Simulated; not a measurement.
# TiS, a composed functional: a self-consistent calculation at fixed positions

Program: an electronic-structure code (development build), plane waves with its own PAW datasets. The cell is a known structure type with other elements put in, at an estimated volume. It was generated, and needn't be a real material.

## Input

Lengths are in Å, energies in eV and positions fractional. Keys for the starting density, mixing and convergence are left out.

```yaml
crystal:
  lattice:
    - [0.0, 2.733164, 2.733164]
    - [2.733164, 0.0, 2.733164]
    - [2.733164, 2.733164, 0.0]
  atoms:
    - { symbol: Ti, position: [0.0, 0.0, 0.0], spin: 1.0 }
    - { symbol: S, position: [0.25, 0.25, 0.25] }
kpoints:
  mp_grid: { grid: [6, 6, 6], shift: [0, 0, 0] }
magnetization:
  spin_polarized: true
scf:
  occupations: { method: fermi_dirac, width: 0.0558 }
hamiltonian:
  pseudopotentials: { kind: paw }
  xc:
    exchange: pbe
    correlation: pbe
    exx: { coeff: 0.435, omega: 0.233 }
basis:
  ecutwfc: 420
```

## Result

- Free energy: -3404.3975 eV per cell, -1702.1987 eV per atom (its zero depends on the PAW datasets)
- Energy extrapolated to zero smearing: -3404.3975 eV per cell
- Valence electrons: 18
- k-points at the start of the run: 16
- Spin: collinear
- Total spin moment of the cell: about 2.0 μB

Electrons near each atom are the smooth valence density's integral over a sphere (radii in Å: Ti 1.40, S 1.32). The spheres may overlap, only waves up to 11 Å⁻¹ are summed, and the values aren't ionic charges. The spin moments are the program's own, from other spheres that don't overlap.

| Atom | Electrons | Spin moment, μB |
|---|---|---|
| Ti 1 | 11.10 | 1.46 |
| S 2 | 5.71 | 0.00 |

Long-wave Fourier components of the smooth valence density, as its integral over the cell times exp(-iG·r), in electrons:

| h k l | d, Å | Re | Im |
|---|---|---|---|
| 0 0 1 | 3.156 | 7.61 | -3.03 |
| 0 1 0 | 3.156 | 7.61 | -3.03 |
| 1 0 0 | 3.156 | 7.61 | -3.03 |
| 1 1 1 | 3.156 | 7.61 | 3.03 |
| 0 1 1 | 2.733 | 4.66 | 0.00 |
| 1 0 1 | 2.733 | 4.66 | 0.00 |
| 1 1 0 | 2.733 | 4.66 | 0.00 |
| 1 2 1 | 1.933 | 5.34 | 0.00 |
| 2 1 1 | 1.933 | 5.34 | 0.00 |
| 0 1 -1 | 1.933 | 5.34 | 0.00 |
| 1 0 -1 | 1.933 | 5.34 | 0.00 |
| 1 1 2 | 1.933 | 5.34 | 0.00 |
| 1 -1 0 | 1.933 | 5.34 | 0.00 |
| 1 1 -1 | 1.648 | 3.67 | -0.09 |

This state isn't known to be the ground state.
